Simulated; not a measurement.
# Al2K2O4F, r2SCAN: a self-consistent calculation at fixed positions

Program: an electronic-structure code (development build), plane waves with its own PAW datasets. The cell is a crystal's, with a point defect. It was generated, and needn't be a real material.

## Input

Lengths are in Å, energies in eV and positions fractional. Keys for the starting density, mixing and convergence are left out.

```yaml
crystal:
  lattice:
    - [-0.029221, 3.949348, 3.973557]
    - [3.879346, 0.03944, 3.904897]
    - [3.889018, 3.89036, 0.029768]
  atoms:
    - { symbol: Al, position: [0.128967, 0.110762, 0.129724] }
    - { symbol: Al, position: [0.884159, 0.88875, 0.851811] }
    - { symbol: K, position: [0.363542, 0.406101, 0.365746] }
    - { symbol: K, position: [0.630209, 0.623274, 0.612045] }
    - { symbol: O, position: [0.979675, 0.008353, 0.991084] }
    - { symbol: O, position: [0.487675, 0.007732, 0.997027] }
    - { symbol: O, position: [0.019442, 0.000924, 0.49119] }
    - { symbol: O, position: [0.00965, 0.507174, 0.994328] }
    - { symbol: F, position: [0.774783, 0.573139, 0.144156] }
kpoints:
  mp_grid: { grid: [4, 4, 4], shift: [0.0, 0.0, 0.0] }
magnetization:
  spin_polarized: false
scf:
  occupations: { method: tetrahedron }
  lower_state_search: "off"
hamiltonian:
  pseudopotentials: { kind: paw }
  xc: r2scan
total_charge: 1
basis:
  ecutwfc: 500
```

## Result

- Free energy: -7257.6585 eV per cell, -806.4065 eV per atom (its zero depends on the PAW datasets)
- Valence electrons: 54
- k-points at the start of the run: 36
- Spin: not polarised

Electrons near each atom are the smooth valence density's integral over a sphere (radii in Å: Al 1.40, K 1.40, O 0.95, F 0.96). The spheres may overlap, only waves up to 11 Å⁻¹ are summed, and the values aren't ionic charges.

| Atom | Electrons |
|---|---|
| Al 1 | 5.31 |
| Al 2 | 6.05 |
| K 3 | 7.81 |
| K 4 | 7.82 |
| O 5 | 5.89 |
| O 6 | 5.88 |
| O 7 | 5.96 |
| O 8 | 6.78 |
| F 9 | 7.57 |

Long-wave Fourier components of the smooth valence density, as its integral over the cell times exp(-iG·r), in electrons:

| h k l | d, Å | Re | Im |
|---|---|---|---|
| 1 0 0 | 4.572 | 4.53 | 5.00 |
| 1 1 1 | 4.527 | -9.87 | 0.90 |
| 0 0 1 | 4.481 | 6.70 | -5.05 |
| 0 1 0 | 4.467 | -2.24 | 3.27 |
| 1 1 0 | 3.923 | -2.26 | -4.70 |
| 1 0 1 | 3.899 | 4.08 | 3.48 |
| 0 1 1 | 3.899 | 0.62 | 5.32 |
| 2 1 1 | 2.801 | -10.4 | -1.99 |
| 1 0 -1 | 2.779 | 6.20 | 3.32 |
| 1 -1 0 | 2.764 | 11.4 | -4.01 |
| 1 2 1 | 2.752 | -5.31 | -0.92 |
| 1 1 2 | 2.750 | -12.8 | 3.76 |
| 0 1 -1 | 2.732 | 5.21 | -3.84 |
| 2 1 0 | 2.387 | 16.4 | -2.33 |

This state isn't known to be the ground state.
